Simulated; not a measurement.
# Li5O6Re, PBE: a self-consistent calculation at fixed positions

Program: an electronic-structure code (development build), plane waves with its own PAW datasets. The cell is disordered. It was generated, and needn't be a real material.

## Input

Lengths are in Å, energies in eV and positions fractional. Keys for the starting density, mixing and convergence are left out.

```yaml
crystal:
  lattice:
    - [4.456003, 0.632562, -0.282886]
    - [-0.870334, 5.50808, -0.081131]
    - [-0.688289, 1.039204, 4.46718]
  atoms:
    - { symbol: Li, position: [0.189032, 0.276631, 0.513379] }
    - { symbol: Li, position: [0.626429, 0.11115, 0.343773] }
    - { symbol: Li, position: [0.343844, 0.657562, 0.657219] }
    - { symbol: Li, position: [0.773702, 0.386771, 0.729564] }
    - { symbol: O, position: [0.005421, 0.913889, 0.564513] }
    - { symbol: O, position: [0.126735, 0.468654, 0.014737] }
    - { symbol: O, position: [0.179289, 0.817834, 0.945951] }
    - { symbol: O, position: [0.483483, 0.461967, 0.145768] }
    - { symbol: O, position: [0.225833, 0.942183, 0.29403] }
    - { symbol: O, position: [0.160917, 0.108907, 0.949292] }
    - { symbol: Li, position: [0.55408, 0.995693, 0.86201] }
    - { symbol: Re, position: [0.880156, 0.669869, 0.24998] }
kpoints:
  mp_grid: { grid: [4, 4, 4], shift: [0.0, 0.5, 0.5] }
magnetization:
  spin_polarized: false
scf:
  occupations: { method: fermi_dirac }
  lower_state_search: "off"
hamiltonian:
  pseudopotentials: { kind: paw }
  xc: pbe
basis:
  ecutwfc: 420
```

## Result

- Free energy: -15278.2715 eV per cell, -1273.1893 eV per atom (its zero depends on the PAW datasets)
- Energy extrapolated to zero smearing: -15278.1637 eV per cell
- Valence electrons: 66
- k-points at the start of the run: 32
- Spin: not polarised

Electrons near each atom are the smooth valence density's integral over a sphere (radii in Å: Li 1.40, O 0.95, Re 1.40). The spheres may overlap, only waves up to 11 Å⁻¹ are summed, and the values aren't ionic charges.

| Atom | Electrons |
|---|---|
| Li 1 | 3.19 |
| Li 2 | 3.31 |
| Li 3 | 3.50 |
| Li 4 | 3.08 |
| O 5 | 5.57 |
| O 6 | 5.58 |
| O 7 | 5.60 |
| O 8 | 5.58 |
| O 9 | 5.61 |
| O 10 | 5.56 |
| Li 11 | 3.21 |
| Re 12 | 13.64 |

Long-wave Fourier components of the smooth valence density, as the integral over the cell of the density times exp(-iG·r), in electrons:

| h k l | d, Å | Re | Im |
|---|---|---|---|
| 0 1 0 | 5.425 | 0.26 | 11.1 |
| 0 0 1 | 4.442 | 8.26 | -11.2 |
| 1 0 0 | 4.438 | 13.8 | -10.3 |
| 0 1 1 | 3.909 | 1.26 | 4.82 |
| 1 1 0 | 3.481 | 1.01 | 1.17 |
| 1 0 -1 | 3.461 | -4.95 | -6.40 |
| 1 -1 0 | 3.391 | 4.27 | -15.1 |
| 1 -1 -1 | 3.154 | 8.23 | 5.14 |
| 0 1 -1 | 3.103 | -10.6 | -6.07 |
| 1 0 1 | 2.894 | 2.93 | -7.78 |
| 1 1 1 | 2.753 | 1.33 | 4.52 |
| 1 1 -1 | 2.727 | -5.24 | -7.50 |
| 0 2 0 | 2.712 | 6.47 | 1.76 |
| 0 2 1 | 2.598 | -0.48 | -2.50 |

This state isn't known to be the ground state.
